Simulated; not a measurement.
# YSi2Pt2, PBE0: a self-consistent calculation at fixed positions

Program: an electronic-structure code (development build), plane waves with its own PAW datasets. The cell is strained, with displaced atoms. It was generated, and needn't be a real material.

## Input

Lengths are in Å, energies in eV and positions fractional. Keys for the starting density, mixing and convergence are left out.

```yaml
crystal:
  lattice:
    - [-0.004497, 4.207364, 0.059701]
    - [4.367328, -0.004497, -0.025463]
    - [2.211445, 2.031026, -4.745241]
  atoms:
    - { symbol: "Y", position: [0.015424, 0.0522, 0.001887] }
    - { symbol: Si, position: [0.337396, 0.353661, 0.279866] }
    - { symbol: Si, position: [0.650159, 0.610408, 0.74135] }
    - { symbol: Pt, position: [0.768652, 0.254239, 0.52319] }
    - { symbol: Pt, position: [0.286884, 0.758919, 0.498164] }
kpoints:
  mp_grid: { grid: [3, 3, 3], shift: [0, 0, 0] }
magnetization:
  spin_polarized: false
scf:
  occupations: { method: fermi_dirac, width: 0.0688 }
hamiltonian:
  pseudopotentials: { kind: paw }
  xc: pbe0
basis:
  ecutwfc: 420
```

## Result

The hybrid ran on the mesh above. Its free energy and density were then corrected to a 5×5×4 mesh, by adding the change that a PBE run showed between the two meshes.

- Free energy: -30173.3836 eV per cell, -6034.6767 eV per atom (its zero depends on the PAW datasets)
- Valence electrons: 55
- k-points at the start of the run: 14
- Spin: not polarised

Electrons near each atom are the smooth valence density's integral over a sphere (radii in Å: Y 1.40, Si 1.40, Pt 1.40). The spheres may overlap, only waves up to 11 Å⁻¹ are summed, and the values aren't ionic charges.

| Atom | Electrons |
|---|---|
| Y 1 | 8.78 |
| Si 2 | 3.90 |
| Si 3 | 3.90 |
| Pt 4 | 17.40 |
| Pt 5 | 17.35 |

Long-wave Fourier components of the smooth valence density, as its integral over the cell times exp(-iG·r), in electrons:

| h k l | d, Å | Re | Im |
|---|---|---|---|
| 0 0 1 | 4.761 | -21.8 | 1.90 |
| 0 1 1 | 3.988 | 5.70 | -2.63 |
| 0 1 0 | 3.951 | 4.19 | -2.55 |
| 1 0 0 | 3.889 | 3.10 | -0.47 |
| 1 0 1 | 3.807 | 3.23 | -0.50 |
| 1 -1 0 | 3.032 | -14.6 | 4.01 |
| 1 1 1 | 3.027 | -14.3 | 4.22 |
| 1 -1 -1 | 2.592 | 22.3 | -0.20 |
| 0 1 2 | 2.582 | 2.41 | -1.01 |
| 1 0 -1 | 2.569 | 7.73 | -0.50 |
| 1 1 0 | 2.569 | 21.6 | -5.82 |
| 0 1 -1 | 2.553 | 3.17 | -1.16 |
| 1 1 2 | 2.540 | 20.7 | -8.08 |
| 1 -1 1 | 2.524 | 21.8 | -2.73 |

This state isn't known to be the ground state.
